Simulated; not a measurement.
# Sr3P, PBE: a self-consistent calculation at fixed positions

Program: an electronic-structure code (development build), plane waves with its own PAW datasets. The cell is a crystal's, with a point defect. It was generated, and needn't be a real material.

## Input

Lengths are in Å, energies in eV and positions fractional. Keys for the starting density, mixing and convergence are left out.

```yaml
crystal:
  lattice:
    - [4.678102, -0.047918, -0.063844]
    - [-0.047918, 4.753053, 0.061071]
    - [-0.064673, 0.061864, 4.789851]
  atoms:
    - { symbol: Sr, position: [0.02946, 0.014147, 0.99142] }
    - { symbol: Sr, position: [0.958152, 0.498992, 0.478488] }
    - { symbol: P, position: [0.52047, 0.051408, 0.518116] }
    - { symbol: Sr, position: [0.488597, 0.501289, 0.961746] }
kpoints:
  mp_grid: { grid: [4, 4, 4], shift: [0.0, 0.0, 0.0] }
magnetization:
  spin_polarized: false
scf:
  occupations: { method: fermi_dirac }
  lower_state_search: "off"
hamiltonian:
  pseudopotentials: { kind: paw }
  xc: pbe
basis:
  ecutwfc: 420
```

## Result

- Free energy: -11388.4554 eV per cell, -2847.1138 eV per atom (its zero depends on the PAW datasets)
- Energy extrapolated to zero smearing: -11388.4017 eV per cell
- Valence electrons: 35
- k-points at the start of the run: 36
- Spin: not polarised

Electrons near each atom are the smooth valence density's integral over a sphere (radii in Å: Sr 1.40, P 1.39). The spheres may overlap, only waves up to 11 Å⁻¹ are summed, and the values aren't ionic charges.

| Atom | Electrons |
|---|---|
| Sr 1 | 8.21 |
| Sr 2 | 8.23 |
| P 3 | 4.38 |
| Sr 4 | 8.23 |

Long-wave Fourier components of the smooth valence density, as its integral over the cell times exp(-iG·r), in electrons:

| h k l | d, Å | Re | Im |
|---|---|---|---|
| 0 0 1 | 4.787 | 3.47 | 1.54 |
| 0 1 0 | 4.751 | -3.81 | -1.74 |
| 1 0 0 | 4.676 | 3.25 | 0.50 |
| 0 1 1 | 3.416 | 3.12 | 0.36 |
| 1 0 -1 | 3.391 | -2.81 | -1.08 |
| 1 -1 0 | 3.366 | 2.94 | -1.90 |
| 0 1 -1 | 3.330 | 2.88 | 0.37 |
| 1 0 1 | 3.301 | -2.22 | -4.76 |
| 1 1 0 | 3.300 | 2.96 | -1.43 |
| 1 -1 -1 | 2.803 | 13.9 | -0.34 |
| 1 1 -1 | 2.719 | 13.0 | -1.92 |
| 1 1 1 | 2.716 | 12.6 | 1.18 |
| 1 -1 1 | 2.707 | 12.9 | 2.73 |
| 0 0 2 | 2.394 | 10.5 | 2.62 |

This state isn't known to be the ground state.
